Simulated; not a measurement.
# C8Sc6Rh2, a composed functional: a self-consistent calculation at fixed positions

Program: an electronic-structure code (development build), plane waves with its own PAW datasets. The cell is strained, with displaced atoms. It was generated, and needn't be a real material.

## Input

Lengths are in Å, energies in eV and positions fractional. Keys for the starting density, mixing and convergence are left out.

```yaml
crystal:
  lattice:
    - [5.510143, 0.073777, 0.141305]
    - [2.674348, -6.121513, 0.192603]
    - [1.390422, 0.127531, -5.553159]
  atoms:
    - { symbol: C, position: [0.284796, 0.252437, 0.932753] }
    - { symbol: C, position: [0.448403, 0.257112, 0.067888] }
    - { symbol: C, position: [0.710303, 0.722398, 0.088932] }
    - { symbol: C, position: [0.526057, 0.749011, 0.919978] }
    - { symbol: Sc, position: [0.304128, 0.37531, 0.500185] }
    - { symbol: Sc, position: [0.702663, 0.630864, 0.512007] }
    - { symbol: Sc, position: [0.762647, 0.994918, 0.757186] }
    - { symbol: Sc, position: [0.237148, 0.996221, 0.244967] }
    - { symbol: C, position: [0.050569, 0.727566, 0.423528] }
    - { symbol: C, position: [0.176774, 0.761022, 0.598291] }
    - { symbol: C, position: [0.935691, 0.266755, 0.588988] }
    - { symbol: C, position: [0.794214, 0.257226, 0.427104] }
    - { symbol: Rh, position: [0.259777, 0.999938, 0.737177] }
    - { symbol: Rh, position: [0.724084, 0.009099, 0.27497] }
    - { symbol: Sc, position: [0.183728, 0.619569, 0.998888] }
    - { symbol: Sc, position: [0.819263, 0.375922, 0.98995] }
kpoints:
  mp_grid: { grid: [4, 3, 3], shift: [0.0, 0.5, 0.0] }
magnetization:
  spin_polarized: false
scf:
  occupations: { method: cold, width: 0.0187 }
  lower_state_search: "off"
hamiltonian:
  pseudopotentials: { kind: paw }
  xc:
    exchange: { pbe: { weight: 1.0, kappa: 0.783, mu: 0.1972 } }
    correlation: { pbe: { weight: 1.0, beta: 0.0306 } }
basis:
  ecutwfc: 420
```

## Result

- Free energy: -27643.3012 eV per cell, -1727.7063 eV per atom (its zero depends on the PAW datasets)
- Energy extrapolated to zero smearing: -27643.3012 eV per cell
- Valence electrons: 132
- k-points at the start of the run: 19
- Spin: not polarised

Electrons near each atom are the smooth valence density's integral over a sphere (radii in Å: C 1.06, Sc 1.40, Rh 1.40). The spheres may overlap, only waves up to 11 Å⁻¹ are summed, and the values aren't ionic charges.

| Atom | Electrons |
|---|---|
| C 1 | 4.36 |
| C 2 | 4.31 |
| C 3 | 3.98 |
| C 4 | 4.04 |
| Sc 5 | 9.78 |
| Sc 6 | 9.87 |
| Sc 7 | 9.91 |
| Sc 8 | 9.83 |
| C 9 | 4.18 |
| C 10 | 4.21 |
| C 11 | 4.27 |
| C 12 | 4.26 |
| Rh 13 | 16.72 |
| Rh 14 | 16.56 |
| Sc 15 | 9.85 |
| Sc 16 | 9.86 |

Long-wave Fourier components of the smooth valence density, as its integral over the cell times exp(-iG·r), in electrons:

| h k l | d, Å | Re | Im |
|---|---|---|---|
| 0 1 0 | 6.153 | 20.7 | -0.28 |
| 0 0 1 | 5.584 | -2.39 | 2.00 |
| 1 0 0 | 4.959 | 0.59 | -0.12 |
| 1 1 0 | 4.899 | -3.23 | -0.03 |
| 0 1 -1 | 4.220 | -2.11 | -0.24 |
| 1 0 1 | 4.185 | 12.1 | -0.46 |
| 1 1 1 | 4.068 | 15.5 | -0.86 |
| 0 1 1 | 4.055 | -3.88 | -0.57 |
| 1 1 -1 | 3.389 | -12.5 | -2.44 |
| 1 0 -1 | 3.364 | -12.7 | -3.65 |
| 1 -1 0 | 3.288 | -3.20 | -1.01 |
| 1 2 0 | 3.236 | 0.87 | -0.69 |
| 0 2 0 | 3.077 | 15.9 | -0.73 |
| 1 -1 1 | 3.063 | -6.32 | 1.27 |

This state isn't known to be the ground state.
